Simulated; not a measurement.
# CsCl, BLYP: a self-consistent calculation at fixed positions

Program: an electronic-structure code (development build), plane waves with its own PAW datasets. The cell matches entry 9009743 of the Crystallography Open Database, at 1.011 times its volume per atom.

## Input

Lengths are in Å, energies in eV and positions fractional. Keys for the starting density, mixing and convergence are left out.

```yaml
crystal:
  lattice:
    - [4.130644, 0.0, 0.0]
    - [0.0, 4.130644, 0.0]
    - [0.0, 0.0, 4.130644]
  atoms:
    - { symbol: Cs, position: [0.0, 0.0, 0.0] }
    - { symbol: Cl, position: [0.5, 0.5, 0.5] }
kpoints:
  mp_grid: { grid: [4, 4, 4], shift: [0.0, 0.0, 0.0] }
magnetization:
  spin_polarized: false
scf:
  occupations: { method: fermi_dirac }
  lower_state_search: "off"
hamiltonian:
  pseudopotentials: { kind: paw }
  xc: blyp
basis:
  ecutwfc: 420
```

## Result

- Free energy: -6777.8840 eV per cell, -3388.9420 eV per atom (its zero depends on the PAW datasets)
- Energy extrapolated to zero smearing: -6777.8840 eV per cell
- Valence electrons: 16
- k-points at the start of the run: 10
- Spin: not polarised

Electrons near each atom are the smooth valence density's integral over a sphere (radii in Å: Cs 1.40, Cl 1.28). The spheres may overlap, only waves up to 11 Å⁻¹ are summed, and the values aren't ionic charges.

| Atom | Electrons |
|---|---|
| Cs 1 | 6.69 |
| Cl 2 | 6.22 |

Long-wave Fourier components of the smooth valence density, as its integral over the cell times exp(-iG·r), in electrons:

| h k l | d, Å | Re | Im |
|---|---|---|---|
| 0 0 1 | 4.131 | -0.21 | 0.00 |
| 0 1 0 | 4.131 | -0.21 | 0.00 |
| 1 0 0 | 4.131 | -0.21 | 0.00 |
| 0 1 1 | 2.921 | 6.26 | 0.00 |
| 0 1 -1 | 2.921 | 6.26 | 0.00 |
| 1 0 1 | 2.921 | 6.26 | 0.00 |
| 1 0 -1 | 2.921 | 6.26 | 0.00 |
| 1 1 0 | 2.921 | 6.26 | 0.00 |
| 1 -1 0 | 2.921 | 6.26 | 0.00 |
| 1 1 1 | 2.385 | -0.67 | 0.00 |
| 1 1 -1 | 2.385 | -0.67 | 0.00 |
| 1 -1 1 | 2.385 | -0.67 | 0.00 |
| 1 -1 -1 | 2.385 | -0.67 | 0.00 |
| 0 0 2 | 2.065 | 2.29 | 0.00 |

This state isn't known to be the ground state.
